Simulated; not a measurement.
# O6H6Y2, r2SCAN: a self-consistent calculation at fixed positions

Program: an electronic-structure code (development build), plane waves with its own PAW datasets. The cell is strained, with displaced atoms. It was generated, and needn't be a real material.

## Input

Lengths are in Å, energies in eV and positions fractional. Keys for the starting density, mixing and convergence are left out.

```yaml
crystal:
  lattice:
    - [6.350892, 0.000934, 0.001275]
    - [-3.174637, 5.499484, 0.001608]
    - [0.000722, 0.001468, 3.594269]
  atoms:
    - { symbol: O, position: [0.384961, 0.305229, 0.251703] }
    - { symbol: O, position: [0.085408, 0.400485, 0.783414] }
    - { symbol: O, position: [0.709901, 0.104507, 0.226303] }
    - { symbol: O, position: [0.591604, 0.681604, 0.753342] }
    - { symbol: O, position: [0.908542, 0.605882, 0.269051] }
    - { symbol: O, position: [0.31363, 0.913369, 0.747882] }
    - { symbol: H, position: [0.273639, 0.156159, 0.236281] }
    - { symbol: H, position: [0.104662, 0.268437, 0.742569] }
    - { symbol: H, position: [0.858771, 0.13545, 0.264819] }
    - { symbol: H, position: [0.745067, 0.863824, 0.741474] }
    - { symbol: H, position: [0.894142, 0.739703, 0.213768] }
    - { symbol: H, position: [0.150682, 0.866689, 0.748533] }
    - { symbol: "Y", position: [0.309174, 0.661164, 0.273326] }
    - { symbol: "Y", position: [0.645524, 0.310381, 0.776386] }
kpoints:
  mp_grid: { grid: [3, 4, 5], shift: [0.5, 0.5, 0.0] }
magnetization:
  spin_polarized: false
scf:
  occupations: { method: cold, width: 0.0199 }
  lower_state_search: "off"
hamiltonian:
  pseudopotentials: { kind: paw }
  xc: r2scan
basis:
  ecutwfc: 500
```

## Result

- Free energy: -11238.9313 eV per cell, -802.7808 eV per atom (its zero depends on the PAW datasets)
- Energy extrapolated to zero smearing: -11238.9313 eV per cell
- Valence electrons: 64
- k-points at the start of the run: 30
- Spin: not polarised

Electrons near each atom are the smooth valence density's integral over a sphere (radii in Å: O 0.95, H 0.66, Y 1.40). The spheres may overlap, only waves up to 11 Å⁻¹ are summed, and the values aren't ionic charges.

| Atom | Electrons |
|---|---|
| O 1 | 6.00 |
| O 2 | 5.95 |
| O 3 | 5.99 |
| O 4 | 5.76 |
| O 5 | 5.93 |
| O 6 | 5.96 |
| H 7 | 1.42 |
| H 8 | 1.21 |
| H 9 | 1.34 |
| H 10 | 0.83 |
| H 11 | 1.20 |
| H 12 | 1.19 |
| Y 13 | 8.77 |
| Y 14 | 8.77 |

Long-wave Fourier components of the smooth valence density, as its integral over the cell times exp(-iG·r), in electrons:

| h k l | d, Å | Re | Im |
|---|---|---|---|
| 1 0 0 | 5.501 | -9.19 | -1.33 |
| 0 1 0 | 5.500 | -9.81 | -1.24 |
| 1 -1 0 | 5.499 | -11.0 | -0.12 |
| 0 0 1 | 3.594 | 1.37 | -0.08 |
| 1 1 0 | 3.176 | 0.77 | 2.09 |
| 2 -1 0 | 3.175 | -0.57 | 1.64 |
| 1 -2 0 | 3.175 | -0.54 | -0.87 |
| 1 0 1 | 3.010 | -0.65 | -0.82 |
| 0 1 1 | 3.010 | 0.61 | -1.81 |
| 1 -1 -1 | 3.009 | -1.01 | 0.62 |
| 1 -1 1 | 3.009 | -0.12 | 0.20 |
| 1 0 -1 | 3.008 | 0.59 | 3.63 |
| 0 1 -1 | 3.008 | -0.27 | -3.38 |
| 2 0 0 | 2.750 | -6.54 | 0.28 |

This state isn't known to be the ground state.
